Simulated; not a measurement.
# Cu2Si2Ho2, PBE: a self-consistent calculation at fixed positions

Program: an electronic-structure code (development build), plane waves with its own PAW datasets. The cell matches entry 1542218 of the Crystallography Open Database, at 1.036 times its volume per atom.

## Input

Lengths are in Å, energies in eV and positions fractional. Keys for the starting density, mixing and convergence are left out.

```yaml
crystal:
  lattice:
    - [4.18536861, 0.0, 0.0]
    - [-2.0926843, 3.62463848, 0.0]
    - [0.0, 0.0, 7.44099253]
  atoms:
    - { symbol: Cu, position: [0.3333, 0.6667, 0.25], spin: 1.0 }
    - { symbol: Cu, position: [0.6666, 0.3333, 0.75], spin: -1.0 }
    - { symbol: Si, position: [0.3333, 0.6667, 0.75] }
    - { symbol: Si, position: [0.6666, 0.3333, 0.25] }
    - { symbol: Ho, position: [0.0, 0.0, 0.0], spin: 4.0 }
    - { symbol: Ho, position: [0.0, 0.0, 0.5], spin: -4.0 }
kpoints:
  mp_grid: { grid: [5, 5, 3], shift: [0.0, 0.0, 0.5] }
magnetization:
  spin_polarized: true
scf:
  occupations: { method: cold, width: 0.0137 }
hamiltonian:
  pseudopotentials: { kind: paw }
  xc: pbe
basis:
  ecutwfc: 420
```

## Result

- Free energy: -37164.0999 eV per cell, -6194.0166 eV per atom (its zero depends on the PAW datasets)
- Energy extrapolated to zero smearing: -37164.0993 eV per cell
- Valence electrons: 88
- k-points at the start of the run: 38
- Spin: collinear
- Total spin moment of the cell: about 0.0 μB

Electrons near each atom are the smooth valence density's integral over a sphere (radii in Å: Cu 1.40, Si 1.40, Ho 1.40). The spheres may overlap, only waves up to 11 Å⁻¹ are summed, and the values aren't ionic charges. The spin moments are the program's own, from other spheres that don't overlap.

| Atom | Electrons | Spin moment, μB |
|---|---|---|
| Cu 1 | 18.77 | 0.00 |
| Cu 2 | 18.77 | 0.00 |
| Si 3 | 3.47 | 0.00 |
| Si 4 | 3.47 | 0.00 |
| Ho 5 | 18.85 | 3.70 |
| Ho 6 | 18.85 | -3.70 |

Long-wave Fourier components of the smooth valence density, as its integral over the cell times exp(-iG·r), in electrons:

| h k l | d, Å | Re | Im |
|---|---|---|---|
| 0 0 2 | 3.720 | -4.60 | 0.00 |
| 0 1 0 | 3.625 | 12.8 | 0.00 |
| 1 0 0 | 3.625 | 12.8 | -0.01 |
| 1 -1 0 | 3.625 | 12.8 | -0.01 |
| 0 1 1 | 3.259 | 23.7 | 0.00 |
| 0 1 -1 | 3.259 | -23.7 | 0.00 |
| 1 0 1 | 3.259 | -23.7 | -0.01 |
| 1 0 -1 | 3.259 | 23.7 | 0.01 |
| 1 -1 1 | 3.259 | 23.7 | 0.01 |
| 1 -1 -1 | 3.259 | -23.7 | -0.01 |
| 0 1 2 | 2.596 | 38.3 | 0.00 |
| 0 1 -2 | 2.596 | 38.3 | 0.00 |
| 1 0 2 | 2.596 | 38.3 | 0.00 |
| 1 0 -2 | 2.596 | 38.3 | 0.00 |

This state isn't known to be the ground state. An open f shell has many self-consistent states, and a run often ends in a higher one.
